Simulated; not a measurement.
# CaGe, PBE: a self-consistent calculation at fixed positions

Program: an electronic-structure code (development build), plane waves with its own PAW datasets. The cell is a known structure type with other elements put in, at an estimated volume. It was generated, and needn't be a real material.

## Input

Lengths are in Å, energies in eV and positions fractional. Keys for the starting density, mixing and convergence are left out.

```yaml
crystal:
  lattice:
    - [0.0, 2.871029, 2.871029]
    - [2.871029, 0.0, 2.871029]
    - [2.871029, 2.871029, 0.0]
  atoms:
    - { symbol: Ca, position: [0.0, 0.0, 0.0] }
    - { symbol: Ge, position: [0.5, 0.5, 0.5] }
kpoints:
  mp_grid: { grid: [5, 5, 5], shift: [0.0, 0.0, 0.0] }
magnetization:
  spin_polarized: false
scf:
  occupations: { method: gaussian, width: 0.0126 }
  lower_state_search: "off"
hamiltonian:
  pseudopotentials: { kind: paw }
  xc: pbe
basis:
  ecutwfc: 420
```

## Result

- Free energy: -6111.8290 eV per cell, -3055.9145 eV per atom (its zero depends on the PAW datasets)
- Energy extrapolated to zero smearing: -6111.8284 eV per cell
- Valence electrons: 24
- k-points at the start of the run: 10
- Spin: not polarised

Electrons near each atom are the smooth valence density's integral over a sphere (radii in Å: Ca 1.40, Ge 1.40). The spheres may overlap, only waves up to 11 Å⁻¹ are summed, and the values aren't ionic charges.

| Atom | Electrons |
|---|---|
| Ca 1 | 8.54 |
| Ge 2 | 12.85 |

Long-wave Fourier components of the smooth valence density, as its integral over the cell times exp(-iG·r), in electrons:

| h k l | d, Å | Re | Im |
|---|---|---|---|
| 0 0 1 | 3.315 | -4.12 | 0.00 |
| 0 1 0 | 3.315 | -4.12 | 0.00 |
| 1 0 0 | 3.315 | -4.12 | 0.00 |
| 1 1 1 | 3.315 | -4.12 | 0.00 |
| 0 1 1 | 2.871 | 14.8 | 0.00 |
| 1 0 1 | 2.871 | 14.8 | 0.00 |
| 1 1 0 | 2.871 | 14.8 | 0.00 |
| 0 1 -1 | 2.030 | 11.1 | 0.00 |
| 1 0 -1 | 2.030 | 11.1 | 0.00 |
| 1 1 2 | 2.030 | 11.1 | 0.00 |
| 1 2 1 | 2.030 | 11.1 | 0.00 |
| 1 -1 0 | 2.030 | 11.1 | 0.00 |
| 2 1 1 | 2.030 | 11.1 | 0.00 |
| 0 1 2 | 1.731 | -3.61 | 0.00 |

This state isn't known to be the ground state.
